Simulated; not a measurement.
# Ag3Ca3As3, a composed functional: a self-consistent calculation at fixed positions

Program: an electronic-structure code (development build), plane waves with its own PAW datasets. The cell matches entry 7209305 of the Crystallography Open Database, at 1.014 times its volume per atom.

## Input

Lengths are in Å, energies in eV and positions fractional. Keys for the starting density, mixing and convergence are left out.

```yaml
crystal:
  lattice:
    - [7.237412, 0.0, 0.0]
    - [-3.618706, 6.267786, 0.0]
    - [0.0, 0.0, 4.289804]
  atoms:
    - { symbol: Ag, position: [0.2492, 0.0, 0.0] }
    - { symbol: Ag, position: [0.7508, 0.7508, 0.0] }
    - { symbol: Ag, position: [0.0, 0.2492, 0.0] }
    - { symbol: Ca, position: [0.5854, 0.0, 0.5] }
    - { symbol: Ca, position: [0.4146, 0.4146, 0.5] }
    - { symbol: Ca, position: [0.0, 0.5854, 0.5] }
    - { symbol: As, position: [0.3333, 0.6667, 0.0] }
    - { symbol: As, position: [0.6667, 0.3333, 0.0] }
    - { symbol: As, position: [0.0, 0.0, 0.5] }
kpoints:
  mp_grid: { grid: [2, 2, 3], shift: [0, 0, 0] }
magnetization:
  spin_polarized: false
scf:
  occupations: { method: gaussian, width: 0.014 }
hamiltonian:
  pseudopotentials: { kind: paw }
  xc: { preset: r2scan0, exx: 0.397 }
basis:
  ecutwfc: 500
```

## Result

The hybrid ran on the mesh above. Its free energy and density were then corrected to a 3×3×4 mesh, by adding the change that an r2SCAN run showed between the two meshes.

- Free energy: -42871.8442 eV per cell, -4763.5382 eV per atom (its zero depends on the PAW datasets)
- Valence electrons: 132
- k-points at the start of the run: 6
- Spin: not polarised

Electrons near each atom are the smooth valence density's integral over a sphere (radii in Å: Ag 1.40, Ca 1.40, As 1.40). The spheres may overlap, only waves up to 11 Å⁻¹ are summed, and the values aren't ionic charges.

| Atom | Electrons |
|---|---|
| Ag 1 | 18.09 |
| Ag 2 | 18.09 |
| Ag 3 | 18.09 |
| Ca 4 | 8.39 |
| Ca 5 | 8.39 |
| Ca 6 | 8.39 |
| As 7 | 14.20 |
| As 8 | 14.20 |
| As 9 | 14.16 |

Long-wave Fourier components of the smooth valence density, as its integral over the cell times exp(-iG·r), in electrons:

| h k l | d, Å | Re | Im |
|---|---|---|---|
| 0 1 0 | 6.268 | 11.3 | 0.00 |
| 1 0 0 | 6.268 | 11.3 | 0.00 |
| 1 -1 0 | 6.268 | 11.3 | 0.00 |
| 0 0 1 | 4.290 | 37.2 | 0.00 |
| 1 1 0 | 3.619 | 12.0 | -16.2 |
| 1 -2 0 | 3.619 | 12.0 | -16.2 |
| 2 -1 0 | 3.619 | 12.0 | 16.2 |
| 0 1 1 | 3.540 | -3.65 | 0.00 |
| 0 1 -1 | 3.540 | -3.65 | 0.00 |
| 1 0 1 | 3.540 | -3.65 | 0.00 |
| 1 0 -1 | 3.540 | -3.65 | 0.00 |
| 1 -1 1 | 3.540 | -3.66 | 0.00 |
| 1 -1 -1 | 3.540 | -3.66 | 0.00 |
| 0 2 0 | 3.134 | -1.92 | 0.00 |

This state isn't known to be the ground state.
